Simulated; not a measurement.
# BY3La, r2SCAN: a self-consistent calculation at fixed positions

Program: an electronic-structure code (development build), plane waves with its own PAW datasets. The cell is a known structure type with other elements put in, at an estimated volume. It was generated, and needn't be a real material.

## Input

Lengths are in Å, energies in eV and positions fractional. Keys for the starting density, mixing and convergence are left out.

```yaml
crystal:
  lattice:
    - [4.77724, 0.0, 0.0]
    - [0.0, 4.77724, 0.0]
    - [0.0, 0.0, 4.77724]
  atoms:
    - { symbol: B, position: [0.5, 0.5, 0.5] }
    - { symbol: "Y", position: [0.0, 0.5, 0.5] }
    - { symbol: "Y", position: [0.5, 0.0, 0.5] }
    - { symbol: "Y", position: [0.5, 0.5, 0.0] }
    - { symbol: La, position: [0.0, 0.0, 0.0] }
kpoints:
  mp_grid: { grid: [4, 4, 4], shift: [0.0, 0.0, 0.0] }
magnetization:
  spin_polarized: false
scf:
  occupations: { method: fermi_dirac, width: 0.0181 }
  lower_state_search: "off"
hamiltonian:
  pseudopotentials: { kind: paw }
  xc: r2scan
basis:
  ecutwfc: 500
```

## Result

- Free energy: -17998.5281 eV per cell, -3599.7056 eV per atom (its zero depends on the PAW datasets)
- Energy extrapolated to zero smearing: -17998.5231 eV per cell
- Valence electrons: 47
- k-points at the start of the run: 10
- Spin: not polarised

Electrons near each atom are the smooth valence density's integral over a sphere (radii in Å: B 1.15, Y 1.40, La 1.40). The spheres may overlap, only waves up to 11 Å⁻¹ are summed, and the values aren't ionic charges.

| Atom | Electrons |
|---|---|
| B 1 | 3.03 |
| Y 2 | 9.19 |
| Y 3 | 9.19 |
| Y 4 | 9.19 |
| La 5 | 8.45 |

Long-wave Fourier components of the smooth valence density, as its integral over the cell times exp(-iG·r), in electrons:

| h k l | d, Å | Re | Im |
|---|---|---|---|
| 0 0 1 | 4.777 | -3.19 | 0.00 |
| 0 1 0 | 4.777 | -3.19 | 0.00 |
| 1 0 0 | 4.777 | -3.19 | 0.00 |
| 0 1 1 | 3.378 | 0.61 | 0.00 |
| 0 1 -1 | 3.378 | 0.61 | 0.00 |
| 1 0 1 | 3.378 | 0.61 | 0.00 |
| 1 0 -1 | 3.378 | 0.61 | 0.00 |
| 1 1 0 | 3.378 | 0.61 | 0.00 |
| 1 -1 0 | 3.378 | 0.61 | 0.00 |
| 1 1 1 | 2.758 | 16.2 | 0.00 |
| 1 1 -1 | 2.758 | 16.2 | 0.00 |
| 1 -1 1 | 2.758 | 16.2 | 0.00 |
| 1 -1 -1 | 2.758 | 16.2 | 0.00 |
| 0 0 2 | 2.389 | 15.2 | 0.00 |

This state isn't known to be the ground state.
